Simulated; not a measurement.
# BaTiO3, r2SCAN with spin-orbit coupling: a self-consistent calculation at fixed positions

Program: an electronic-structure code (development build), plane waves with its own PAW datasets. The cell is a known structure type with other elements put in, then strained and with its atoms displaced. It was generated, and needn't be a real material.

## Input

Lengths are in Å, energies in eV and positions fractional. Keys for the starting density, mixing and convergence are left out.

```yaml
crystal:
  lattice:
    - [2.896367, 2.905217, 0.006398]
    - [2.90954, -2.918233, -0.003146]
    - [-0.002317, -0.006718, -4.093269]
  atoms:
    - { symbol: Ba, position: [0.486937, 0.493805, 0.99221] }
    - { symbol: Ti, position: [0.003518, 0.002912, 0.491199], spin: 1, spin_axis: [-0.00057, -0.00164, -1.0] }
    - { symbol: O, position: [0.990721, 0.986833, 0.013876] }
    - { symbol: O, position: [0.5047, 0.989494, 0.5049] }
    - { symbol: O, position: [0.996832, 0.50876, 0.500863] }
kpoints:
  mp_grid: { grid: [5, 5, 5], shift: [0.0, 0.5, 0.5] }
magnetization:
  noncollinear: true
  spin_orbit: true
scf:
  occupations: { method: methfessel_paxton, width: 0.0575 }
hamiltonian:
  pseudopotentials: { kind: paw_fr }
  xc: r2scan
basis:
  ecutwfc: 500
```

## Result

- Free energy: -10169.2414 eV per cell, -2033.8483 eV per atom (its zero depends on the PAW datasets)
- Energy extrapolated to zero smearing: -10169.2414 eV per cell
- Valence electrons: 40
- k-points at the start of the run: 125
- Spin: spinor wavefunctions, with every site's spin moment under 0.01 μB

Electrons near each atom are the smooth valence density's integral over a sphere (radii in Å: Ba 1.40, Ti 1.40, O 0.95). The spheres may overlap, only waves up to 11 Å⁻¹ are summed, and the values aren't ionic charges.

| Atom | Electrons |
|---|---|
| Ba 1 | 7.38 |
| Ti 2 | 11.29 |
| O 3 | 5.70 |
| O 4 | 5.69 |
| O 5 | 5.69 |

Long-wave Fourier components of the smooth valence density, as its integral over the cell times exp(-iG·r), in electrons:

| h k l | d, Å | Re | Im |
|---|---|---|---|
| 0 1 0 | 4.121 | 8.51 | 0.71 |
| 1 0 0 | 4.102 | 8.54 | -0.06 |
| 0 0 1 | 4.093 | -8.55 | -0.50 |
| 1 -1 0 | 2.912 | 5.72 | 0.09 |
| 0 1 1 | 2.906 | -5.67 | -1.01 |
| 1 1 0 | 2.903 | 5.60 | 0.73 |
| 1 0 -1 | 2.902 | -5.69 | 0.99 |
| 0 1 -1 | 2.902 | -5.70 | 0.66 |
| 1 0 1 | 2.893 | -5.62 | -1.13 |
| 1 -1 -1 | 2.376 | 7.41 | 0.65 |
| 1 1 -1 | 2.369 | 7.30 | 1.69 |
| 1 -1 1 | 2.369 | 7.33 | -0.76 |
| 1 1 1 | 2.367 | 7.34 | 0.29 |
| 0 2 0 | 2.060 | 15.4 | 0.49 |

This state isn't known to be the ground state.
